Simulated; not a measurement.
# Mn2C2O6, PBE: a self-consistent calculation at fixed positions

Program: an electronic-structure code (development build), plane waves with its own PAW datasets. The cell is a slab in vacuum. It was generated, and needn't be a real material.

## Input

Lengths are in Å, energies in eV and positions fractional. Keys for the starting density, mixing and convergence are left out.

```yaml
crystal:
  lattice:
    - [5.8109, 0.0, 0.0]
    - [-0.019694, 4.696188, 0.0]
    - [0.0, 0.0, 12.317443]
  atoms:
    - { symbol: Mn, position: [0.970801, 0.938475, 0.024512] }
    - { symbol: Mn, position: [0.472782, 0.437537, 0.026289] }
    - { symbol: C, position: [0.536026, 0.930229, 0.17922] }
    - { symbol: C, position: [0.047107, 0.413772, 0.176405] }
    - { symbol: O, position: [0.573145, 0.204239, 0.179848] }
    - { symbol: O, position: [0.44928, 0.808099, 0.260562] }
    - { symbol: O, position: [0.648307, 0.842234, 0.106905] }
    - { symbol: O, position: [0.051377, 0.170085, 0.181286] }
    - { symbol: O, position: [0.105727, 0.565886, 0.099185] }
    - { symbol: O, position: [0.95868, 0.566371, 0.257373] }
kpoints:
  mp_grid: { grid: [3, 4, 1], shift: [0.5, 0.5, 0.0] }
magnetization:
  spin_polarized: false
scf:
  occupations: { method: fermi_dirac }
  lower_state_search: "off"
hamiltonian:
  pseudopotentials: { kind: paw }
  xc: pbe
basis:
  ecutwfc: 420
```

## Result

- Free energy: -11686.6252 eV per cell, -1168.6625 eV per atom (its zero depends on the PAW datasets)
- Energy extrapolated to zero smearing: -11686.2239 eV per cell
- Valence electrons: 74
- k-points at the start of the run: 6
- Spin: not polarised

Electrons near each atom are the smooth valence density's integral over a sphere (radii in Å: Mn 1.40, C 1.06, O 0.95). The spheres may overlap, only waves up to 11 Å⁻¹ are summed, and the values aren't ionic charges.

| Atom | Electrons |
|---|---|
| Mn 1 | 13.87 |
| Mn 2 | 13.74 |
| C 3 | 6.49 |
| C 4 | 6.65 |
| O 5 | 5.80 |
| O 6 | 5.82 |
| O 7 | 6.07 |
| O 8 | 6.09 |
| O 9 | 5.96 |
| O 10 | 5.70 |

Long-wave Fourier components of the smooth valence density, as the integral over the cell of the density times exp(-iG·r), in electrons:

| h k l | d, Å | Re | Im |
|---|---|---|---|
| 0 0 1 | 12.317 | 45.5 | -41.3 |
| 0 0 2 | 6.159 | 5.92 | -31.7 |
| 1 0 0 | 5.811 | 1.33 | 1.37 |
| 1 0 1 | 5.255 | 2.01 | 0.49 |
| 1 0 -1 | 5.255 | 0.24 | 1.76 |
| 0 1 0 | 4.696 | -0.69 | 3.62 |
| 0 1 1 | 4.388 | 2.25 | 0.71 |
| 0 1 -1 | 4.388 | -1.81 | 0.10 |
| 1 0 2 | 4.226 | 1.91 | -0.89 |
| 1 0 -2 | 4.226 | -1.07 | 1.03 |
| 0 0 3 | 4.106 | 4.30 | -6.85 |
| 0 1 2 | 3.734 | -2.69 | -0.37 |
| 0 1 -2 | 3.734 | 1.57 | 2.12 |
| 1 -1 0 | 3.660 | 9.09 | 4.70 |

This state isn't known to be the ground state. Spin polarisation was switched off, and a magnetic state may lie much lower.
